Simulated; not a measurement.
# S2O4Sm4, r2SCAN: a self-consistent calculation at fixed positions

Program: an electronic-structure code (development build), plane waves with its own PAW datasets. The cell is disordered. It was generated, and needn't be a real material.

## Input

Lengths are in Å, energies in eV and positions fractional. Keys for the starting density, mixing and convergence are left out.

```yaml
crystal:
  lattice:
    - [7.077334, 0.762287, 1.55885]
    - [0.861323, 5.610771, -0.229694]
    - [-0.46832, 0.442395, 4.715809]
  atoms:
    - { symbol: S, position: [0.14815, 0.894883, 0.184093] }
    - { symbol: S, position: [0.136456, 0.22924, 0.89617] }
    - { symbol: O, position: [0.756533, 0.427524, 0.243406] }
    - { symbol: O, position: [0.43779, 0.271421, 0.785719] }
    - { symbol: O, position: [0.081411, 0.072226, 0.55166] }
    - { symbol: O, position: [0.000965, 0.284662, 0.287653] }
    - { symbol: Sm, position: [0.418481, 0.84943, 0.64061] }
    - { symbol: Sm, position: [0.322691, 0.391228, 0.30259] }
    - { symbol: Sm, position: [0.778569, 0.856975, 0.124547] }
    - { symbol: Sm, position: [0.767871, 0.361062, 0.742893] }
kpoints:
  mp_grid: { grid: [3, 3, 4], shift: [0.5, 0.0, 0.5] }
magnetization:
  spin_polarized: false
scf:
  occupations: { method: fermi_dirac, width: 0.0182 }
  lower_state_search: standard
hamiltonian:
  pseudopotentials: { kind: paw }
  xc: r2scan
basis:
  ecutwfc: 500
```

## Result

- Free energy: -37095.9275 eV per cell, -3709.5927 eV per atom (its zero depends on the PAW datasets)
- Energy extrapolated to zero smearing: -37095.9239 eV per cell
- Valence electrons: 100
- k-points at the start of the run: 18
- Spin: not polarised

Electrons near each atom are the smooth valence density's integral over a sphere (radii in Å: S 1.32, O 0.95, Sm 1.40). The spheres may overlap, only waves up to 11 Å⁻¹ are summed, and the values aren't ionic charges.

| Atom | Electrons |
|---|---|
| S 1 | 5.52 |
| S 2 | 5.57 |
| O 3 | 5.59 |
| O 4 | 5.59 |
| O 5 | 5.59 |
| O 6 | 5.57 |
| Sm 7 | 13.77 |
| Sm 8 | 13.71 |
| Sm 9 | 13.72 |
| Sm 10 | 13.77 |

Long-wave Fourier components of the smooth valence density, as its integral over the cell times exp(-iG·r), in electrons:

| h k l | d, Å | Re | Im |
|---|---|---|---|
| 1 0 0 | 7.019 | -2.16 | 0.88 |
| 0 1 0 | 5.512 | -0.42 | -14.8 |
| 1 1 0 | 4.948 | 0.25 | -13.7 |
| 0 0 1 | 4.721 | -3.23 | -3.35 |
| 1 0 1 | 4.157 | 3.75 | 0.39 |
| 1 -1 0 | 3.905 | 7.47 | 2.02 |
| 1 0 -1 | 3.715 | 6.37 | 23.2 |
| 0 1 1 | 3.598 | 4.36 | 8.15 |
| 1 1 1 | 3.583 | 11.5 | 19.5 |
| 0 1 -1 | 3.574 | -3.00 | -2.19 |
| 2 0 0 | 3.509 | -15.6 | 15.4 |
| 2 1 0 | 3.345 | 10.0 | -6.62 |
| 1 1 -1 | 3.270 | -22.4 | 4.72 |
| 1 -1 1 | 3.106 | 16.0 | -20.9 |

This state isn't known to be the ground state.
